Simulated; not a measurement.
# Ca2Cu2Ge2H2, r2SCAN: a self-consistent calculation at fixed positions

Program: an electronic-structure code (development build), plane waves with its own PAW datasets. The cell is a known structure type with other elements put in, at an estimated volume. It was generated, and needn't be a real material.

## Input

Lengths are in Å, energies in eV and positions fractional. Keys for the starting density, mixing and convergence are left out.

```yaml
crystal:
  lattice:
    - [4.015579, 0.0, 0.0]
    - [0.0, 4.015579, 0.0]
    - [0.0, 0.0, 7.78787311]
  atoms:
    - { symbol: Ca, position: [0.25, 0.25, 0.1507] }
    - { symbol: Ca, position: [0.75, 0.75, 0.8493] }
    - { symbol: Cu, position: [0.75, 0.25, 0.5], spin: 1.0 }
    - { symbol: Cu, position: [0.25, 0.75, 0.5], spin: 1.0 }
    - { symbol: Ge, position: [0.25, 0.25, 0.6605] }
    - { symbol: Ge, position: [0.75, 0.75, 0.3395] }
    - { symbol: H, position: [0.75, 0.25, 0.0] }
    - { symbol: H, position: [0.25, 0.75, 0.0] }
kpoints:
  mp_grid: { grid: [5, 5, 3], shift: [0.5, 0.5, 0.0] }
magnetization:
  spin_polarized: true
scf:
  occupations: { method: fermi_dirac }
hamiltonian:
  pseudopotentials: { kind: paw }
  xc: r2scan
basis:
  ecutwfc: 500
```

## Result

- Free energy: -25546.9321 eV per cell, -3193.3665 eV per atom (its zero depends on the PAW datasets)
- Energy extrapolated to zero smearing: -25546.8809 eV per cell
- Valence electrons: 88
- k-points at the start of the run: 12
- Spin: collinear, with every site's spin moment under 0.01 μB

Electrons near each atom are the smooth valence density's integral over a sphere (radii in Å: Ca 1.40, Cu 1.40, Ge 1.40, H 0.66). The spheres may overlap, only waves up to 11 Å⁻¹ are summed, and the values aren't ionic charges.

| Atom | Electrons |
|---|---|
| Ca 1 | 8.39 |
| Ca 2 | 8.39 |
| Cu 3 | 18.78 |
| Cu 4 | 18.78 |
| Ge 5 | 13.13 |
| Ge 6 | 13.13 |
| H 7 | 0.67 |
| H 8 | 0.67 |

Long-wave Fourier components of the smooth valence density, as its integral over the cell times exp(-iG·r), in electrons:

| h k l | d, Å | Re | Im |
|---|---|---|---|
| 0 0 1 | 7.788 | -37.9 | 0.00 |
| 0 0 2 | 3.894 | 20.1 | 0.00 |
| 0 1 1 | 3.569 | 7.61 | 0.00 |
| 0 1 -1 | 3.569 | -7.61 | 0.00 |
| 1 0 1 | 3.569 | 7.61 | 0.00 |
| 1 0 -1 | 3.569 | -7.61 | 0.00 |
| 1 1 0 | 2.839 | 0.54 | 0.00 |
| 1 -1 0 | 2.839 | -0.54 | 0.00 |
| 0 1 2 | 2.795 | -26.7 | 0.00 |
| 0 1 -2 | 2.795 | 26.7 | 0.00 |
| 1 0 2 | 2.795 | -26.7 | 0.00 |
| 1 0 -2 | 2.795 | 26.7 | 0.00 |
| 1 1 1 | 2.668 | -22.3 | 0.00 |
| 1 1 -1 | 2.668 | -22.3 | 0.00 |

This state isn't known to be the ground state.
